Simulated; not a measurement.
# TiO3Ca, LDA: a self-consistent calculation at fixed positions

Program: an electronic-structure code (development build), plane waves with its own PAW datasets. The cell is a known structure type with other elements put in, at an estimated volume. It was generated, and needn't be a real material.

## Input

Lengths are in Å, energies in eV and positions fractional. Keys for the starting density, mixing and convergence are left out.

```yaml
crystal:
  lattice:
    - [3.86308044, 0.0, 0.0]
    - [0.0, 3.86308044, 0.0]
    - [0.0, 0.0, 3.86308044]
  atoms:
    - { symbol: Ti, position: [0.5, 0.5, 0.5] }
    - { symbol: O, position: [0.5, 0.5, 0.0] }
    - { symbol: O, position: [0.0, 0.5, 0.5] }
    - { symbol: O, position: [0.5, 0.0, 0.5] }
    - { symbol: Ca, position: [0.0, 0.0, 0.0] }
kpoints:
  mp_grid: { grid: [5, 5, 5], shift: [0.0, 0.0, 0.0] }
magnetization:
  spin_polarized: false
scf:
  occupations: { method: fermi_dirac }
  lower_state_search: "off"
hamiltonian:
  pseudopotentials: { kind: paw }
  xc: lda
basis:
  ecutwfc: 420
```

## Result

- Free energy: -5897.2272 eV per cell, -1179.4454 eV per atom (its zero depends on the PAW datasets)
- Energy extrapolated to zero smearing: -5897.2271 eV per cell
- Valence electrons: 40
- k-points at the start of the run: 10
- Spin: not polarised

Electrons near each atom are the smooth valence density's integral over a sphere (radii in Å: Ti 1.40, O 0.95, Ca 1.40). The spheres may overlap, only waves up to 11 Å⁻¹ are summed, and the values aren't ionic charges.

| Atom | Electrons |
|---|---|
| Ti 1 | 12.29 |
| O 2 | 5.71 |
| O 3 | 5.71 |
| O 4 | 5.71 |
| Ca 5 | 8.37 |

Long-wave Fourier components of the smooth valence density, as its integral over the cell times exp(-iG·r), in electrons:

| h k l | d, Å | Re | Im |
|---|---|---|---|
| 0 0 1 | 3.863 | -6.90 | 0.00 |
| 0 1 0 | 3.863 | -6.90 | 0.00 |
| 1 0 0 | 3.863 | -6.90 | 0.00 |
| 0 1 1 | 2.732 | 7.55 | 0.00 |
| 0 1 -1 | 2.732 | 7.55 | 0.00 |
| 1 0 1 | 2.732 | 7.55 | 0.00 |
| 1 0 -1 | 2.732 | 7.55 | 0.00 |
| 1 1 0 | 2.732 | 7.55 | 0.00 |
| 1 -1 0 | 2.732 | 7.55 | 0.00 |
| 1 1 1 | 2.230 | 9.12 | 0.00 |
| 1 1 -1 | 2.230 | 9.12 | 0.00 |
| 1 -1 1 | 2.230 | 9.12 | 0.00 |
| 1 -1 -1 | 2.230 | 9.12 | 0.00 |
| 0 0 2 | 1.931 | 16.5 | 0.00 |

This state isn't known to be the ground state.
